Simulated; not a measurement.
# P2Ni2Eu, PBE +U: a self-consistent calculation at fixed positions

Program: an electronic-structure code (development build), plane waves with its own PAW datasets. The cell matches entry 1527591 of the Crystallography Open Database, at 1.037 times its volume per atom.

## Input

Lengths are in Å, energies in eV and positions fractional. Keys for the starting density, mixing and convergence are left out.

```yaml
crystal:
  lattice:
    - [-1.99307851, 1.99307851, 4.79239726]
    - [1.99307851, -1.99307851, 4.79239726]
    - [1.99307851, 1.99307851, -4.79239726]
  atoms:
    - { symbol: P, position: [0.3748, 0.3748, 0.0] }
    - { symbol: P, position: [0.6252, 0.6252, 0.0] }
    - { symbol: Ni, position: [0.75, 0.25, 0.5] }
    - { symbol: Ni, position: [0.25, 0.75, 0.5] }
    - { symbol: Eu, position: [0.0, 0.0, 0.0] }
kpoints:
  mp_grid: { grid: [5, 5, 6], shift: [0.0, 0.0, 0.0] }
magnetization:
  spin_polarized: true
scf:
  occupations: { method: gaussian, width: 0.0142 }
hamiltonian:
  pseudopotentials: { kind: paw }
  xc: pbe
  hubbard: { projectors: atomic, sites: [{ species: Eu, l: f, u_eff: 2.37 }] }
basis:
  ecutwfc: 420
```

## Result

- Free energy: -21961.5544 eV per cell, -4392.3109 eV per atom (its zero depends on the PAW datasets)
- Energy extrapolated to zero smearing: -21961.5543 eV per cell
- Valence electrons: 63
- k-points at the start of the run: 48
- Spin: collinear
- Total spin moment of the cell: about 6.8 μB

Electrons near each atom are the smooth valence density's integral over a sphere (radii in Å: P 1.39, Ni 1.38, Eu 1.40). The spheres may overlap, only waves up to 11 Å⁻¹ are summed, and the values aren't ionic charges. The spin moments are the program's own, from other spheres that don't overlap.

| Atom | Electrons | Spin moment, μB |
|---|---|---|
| P 1 | 4.84 | -0.02 |
| P 2 | 4.84 | -0.02 |
| Ni 3 | 17.91 | -0.04 |
| Ni 4 | 17.91 | -0.04 |
| Eu 5 | 14.95 | 6.70 |

Eigenvalues of the Hubbard occupation matrices (spin up; spin down):

- Eu 5 4f: 0.95 0.95 0.96 0.96 0.98 0.99 0.99; 0.00 0.00 0.01 0.01 0.01 0.01 0.01

Long-wave Fourier components of the smooth valence density, as its integral over the cell times exp(-iG·r), in electrons:

| h k l | d, Å | Re | Im |
|---|---|---|---|
| 1 1 -1 | 4.792 | -18.8 | 0.00 |
| 0 1 0 | 3.681 | 7.85 | 0.00 |
| 0 1 -1 | 3.681 | 7.85 | 0.00 |
| 1 0 0 | 3.681 | 7.85 | 0.00 |
| 1 0 -1 | 3.681 | 7.85 | 0.00 |
| 0 0 1 | 2.819 | -14.2 | 0.00 |
| 1 -1 0 | 2.819 | -14.2 | 0.00 |
| 1 2 -2 | 2.493 | 9.57 | 0.00 |
| 1 2 -1 | 2.493 | 9.57 | 0.00 |
| 2 1 -2 | 2.493 | 9.57 | 0.00 |
| 2 1 -1 | 2.493 | 9.57 | 0.00 |
| 0 2 -1 | 2.430 | 32.0 | 0.00 |
| 1 1 0 | 2.430 | 32.0 | 0.00 |
| 1 1 -2 | 2.430 | 32.0 | 0.00 |

This state isn't known to be the ground state.
